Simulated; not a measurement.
# CoSr3O, a composed functional: a self-consistent calculation at fixed positions

Program: an electronic-structure code (development build), plane waves with its own PAW datasets. The cell is a known structure type with other elements put in, at an estimated volume. It was generated, and needn't be a real material.

## Input

Lengths are in Å, energies in eV and positions fractional. Keys for the starting density, mixing and convergence are left out.

```yaml
crystal:
  lattice:
    - [4.9736747, 0.0, 0.0]
    - [0.0, 4.9736747, 0.0]
    - [0.0, 0.0, 4.9736747]
  atoms:
    - { symbol: Co, position: [0.5, 0.5, 0.5], spin: 2.1 }
    - { symbol: Sr, position: [0.5, 0.0, 0.0], spin: 0.0 }
    - { symbol: Sr, position: [0.0, 0.5, 0.0], spin: 0.0 }
    - { symbol: Sr, position: [0.0, 0.0, 0.5], spin: 0.0 }
    - { symbol: O, position: [0.0, 0.0, 0.0], spin: 0.0 }
  symmetry: { detect: false, time_reversal: true }
kpoints:
  mp_grid: { grid: [2, 2, 2], shift: [0, 0, 0] }
magnetization:
  spin_polarized: true
scf:
  occupations: { method: fermi_dirac, width: 0.0112 }
hamiltonian:
  pseudopotentials: { kind: paw }
  xc:
    exchange: pbe
    correlation: pbe
    exx: { coeff: 0.303, omega: 0.104 }
basis:
  ecutwfc: 420
```

## Result

- Free energy: -16335.3436 eV per cell, -3267.0687 eV per atom (its zero depends on the PAW datasets)
- Energy extrapolated to zero smearing: -16335.3436 eV per cell
- Valence electrons: 53
- k-points at the start of the run: 8
- Spin: collinear
- Total spin moment of the cell: about 1.2 μB

Electrons near each atom are the smooth valence density's integral over a sphere (radii in Å: Co 1.39, Sr 1.40, O 0.95). The spheres may overlap, only waves up to 11 Å⁻¹ are summed, and the values aren't ionic charges. The spin moments are the program's own, from other spheres that don't overlap.

| Atom | Electrons | Spin moment, μB |
|---|---|---|
| Co 1 | 16.06 | 1.97 |
| Sr 2 | 8.10 | -0.04 |
| Sr 3 | 8.10 | -0.03 |
| Sr 4 | 8.10 | -0.04 |
| O 5 | 5.75 | 0.00 |

Long-wave Fourier components of the smooth valence density, as its integral over the cell times exp(-iG·r), in electrons:

| h k l | d, Å | Re | Im |
|---|---|---|---|
| 0 0 1 | 4.974 | -2.56 | 0.00 |
| 0 1 0 | 4.974 | -2.52 | 0.00 |
| 1 0 0 | 4.974 | -2.56 | 0.00 |
| 0 1 1 | 3.517 | 13.1 | 0.00 |
| 0 1 -1 | 3.517 | 13.1 | 0.00 |
| 1 0 1 | 3.517 | 13.1 | 0.00 |
| 1 0 -1 | 3.517 | 13.1 | 0.00 |
| 1 1 0 | 3.517 | 13.1 | 0.00 |
| 1 -1 0 | 3.517 | 13.1 | 0.00 |
| 1 1 1 | 2.872 | -20.8 | 0.00 |
| 1 1 -1 | 2.872 | -20.8 | 0.00 |
| 1 -1 1 | 2.872 | -20.8 | 0.00 |
| 1 -1 -1 | 2.872 | -20.8 | 0.00 |
| 0 0 2 | 2.487 | 26.2 | 0.00 |

This state isn't known to be the ground state.
